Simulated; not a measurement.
# F5I2OSn4, PBE: a self-consistent calculation at fixed positions

Program: an electronic-structure code (development build), plane waves with its own PAW datasets. The cell is a crystal's, with a point defect. It was generated, and needn't be a real material.

## Input

Lengths are in Å, energies in eV and positions fractional. Keys for the starting density, mixing and convergence are left out.

```yaml
crystal:
  lattice:
    - [-0.110656, 4.514749, -0.167]
    - [6.885924, -2.428283, 0.144862]
    - [-0.084895, 0.356847, -9.328204]
  atoms:
    - { symbol: F, position: [0.225304, 0.449991, 0.437117] }
    - { symbol: F, position: [0.763459, 0.550897, 0.931036] }
    - { symbol: F, position: [0.228809, 0.412414, 0.009638] }
    - { symbol: F, position: [0.813061, 0.595168, 0.514256] }
    - { symbol: I, position: [0.998218, 0.015232, 0.755993] }
    - { symbol: I, position: [0.022575, 0.960804, 0.267767] }
    - { symbol: F, position: [0.316992, 0.566325, 0.762362] }
    - { symbol: O, position: [0.664281, 0.427679, 0.237] }
    - { symbol: Sn, position: [0.266433, 0.689405, 0.550521] }
    - { symbol: Sn, position: [0.666789, 0.289791, 0.075593] }
    - { symbol: Sn, position: [0.328832, 0.72385, 0.925513] }
    - { symbol: Sn, position: [0.655162, 0.272202, 0.453369] }
kpoints:
  mp_grid: { grid: [4, 3, 2], shift: [0.5, 0.0, 0.0] }
magnetization:
  spin_polarized: false
scf:
  occupations: { method: fermi_dirac }
  lower_state_search: "off"
hamiltonian:
  pseudopotentials: { kind: paw }
  xc: pbe
basis:
  ecutwfc: 420
```

## Result

- Free energy: -43732.2513 eV per cell, -3644.3543 eV per atom (its zero depends on the PAW datasets)
- Energy extrapolated to zero smearing: -43732.1800 eV per cell
- Valence electrons: 131
- k-points at the start of the run: 12
- Spin: not polarised

Electrons near each atom are the smooth valence density's integral over a sphere (radii in Å: F 0.96, I 1.40, O 0.95, Sn 1.40). The spheres may overlap, only waves up to 11 Å⁻¹ are summed, and the values aren't ionic charges.

| Atom | Electrons |
|---|---|
| F 1 | 6.73 |
| F 2 | 6.66 |
| F 3 | 6.66 |
| F 4 | 6.75 |
| I 5 | 15.04 |
| I 6 | 15.03 |
| F 7 | 6.78 |
| O 8 | 5.70 |
| Sn 9 | 12.37 |
| Sn 10 | 12.50 |
| Sn 11 | 12.29 |
| Sn 12 | 11.91 |

Long-wave Fourier components of the smooth valence density, as its integral over the cell times exp(-iG·r), in electrons:

| h k l | d, Å | Re | Im |
|---|---|---|---|
| 0 0 1 | 9.308 | -1.76 | 1.67 |
| 0 1 0 | 6.824 | -16.6 | 2.21 |
| 0 1 -1 | 5.544 | 18.4 | -1.71 |
| 0 1 1 | 5.463 | -19.7 | -4.03 |
| 0 0 2 | 4.654 | 12.9 | 11.0 |
| 1 -1 0 | 4.338 | -0.52 | -5.87 |
| 1 0 0 | 4.214 | 8.13 | -5.01 |
| 1 -1 1 | 4.052 | -17.9 | 2.24 |
| 1 0 1 | 3.936 | 9.87 | 2.61 |
| 0 1 -2 | 3.873 | -31.7 | -0.72 |
| 1 -1 -1 | 3.821 | 23.0 | 2.58 |
| 0 1 2 | 3.818 | -42.9 | -3.84 |
| 1 0 -1 | 3.749 | -20.3 | -0.80 |
| 0 2 0 | 3.412 | 10.6 | 0.21 |

This state isn't known to be the ground state.
